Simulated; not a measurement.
# O2Pa2Br6, PBE: a self-consistent calculation at fixed positions

Program: an electronic-structure code (development build), plane waves with its own PAW datasets. The cell is strained, with displaced atoms. It was generated, and needn't be a real material.

## Input

Lengths are in Å, energies in eV and positions fractional. Keys for the starting density, mixing and convergence are left out.

```yaml
crystal:
  lattice:
    - [0.015203, 3.923394, -0.01256]
    - [8.451603, -1.928489, -0.017734]
    - [3.773221, 0.042456, -8.733234]
  atoms:
    - { symbol: O, position: [0.747603, 0.479188, 0.577455] }
    - { symbol: O, position: [0.274369, 0.544745, 0.409073] }
    - { symbol: Pa, position: [0.149626, 0.376046, 0.695103] }
    - { symbol: Pa, position: [0.817976, 0.59465, 0.327398] }
    - { symbol: Br, position: [0.351625, 0.654656, 0.757999] }
    - { symbol: Br, position: [0.719676, 0.345553, 0.238789] }
    - { symbol: Br, position: [0.592389, 0.230197, 0.926989] }
    - { symbol: Br, position: [0.380507, 0.767392, 0.054744] }
    - { symbol: Br, position: [0.057033, 0.087755, 0.645297] }
    - { symbol: Br, position: [0.974555, 0.888738, 0.338103] }
kpoints:
  mp_grid: { grid: [5, 3, 2], shift: [0.5, 0.5, 0.0] }
magnetization:
  spin_polarized: false
scf:
  occupations: { method: fermi_dirac }
  lower_state_search: "off"
hamiltonian:
  pseudopotentials: { kind: paw }
  xc: pbe
basis:
  ecutwfc: 420
```

## Result

- Free energy: -45144.3513 eV per cell, -4514.4351 eV per atom (its zero depends on the PAW datasets)
- Energy extrapolated to zero smearing: -45144.3482 eV per cell
- Valence electrons: 80
- k-points at the start of the run: 16
- Spin: not polarised

Electrons near each atom are the smooth valence density's integral over a sphere (radii in Å: O 0.95, Pa 1.40, Br 1.40). The spheres may overlap, only waves up to 11 Å⁻¹ are summed, and the values aren't ionic charges.

| Atom | Electrons |
|---|---|
| O 1 | 5.79 |
| O 2 | 5.83 |
| Pa 3 | 9.78 |
| Pa 4 | 10.07 |
| Br 5 | 6.08 |
| Br 6 | 6.16 |
| Br 7 | 6.11 |
| Br 8 | 6.05 |
| Br 9 | 6.07 |
| Br 10 | 6.18 |

Long-wave Fourier components of the smooth valence density, as its integral over the cell times exp(-iG·r), in electrons:

| h k l | d, Å | Re | Im |
|---|---|---|---|
| 0 0 1 | 8.722 | -13.9 | 0.40 |
| 0 1 0 | 7.756 | -23.4 | 0.23 |
| 0 1 1 | 7.460 | 25.6 | 0.46 |
| 0 1 -1 | 4.905 | -0.90 | -1.73 |
| 0 1 2 | 4.683 | -1.95 | -0.40 |
| 0 0 2 | 4.361 | -11.1 | 2.11 |
| 0 2 1 | 4.224 | -18.0 | 0.26 |
| 0 2 0 | 3.878 | 3.39 | -0.64 |
| 1 0 0 | 3.808 | 4.07 | 0.16 |
| 1 -1 0 | 3.799 | -1.63 | -0.82 |
| 0 2 2 | 3.730 | 7.55 | -2.56 |
| 1 0 1 | 3.631 | -0.27 | -2.08 |
| 1 -1 -1 | 3.606 | 3.68 | -0.18 |
| 1 -1 1 | 3.372 | -19.2 | 2.61 |

This state isn't known to be the ground state.
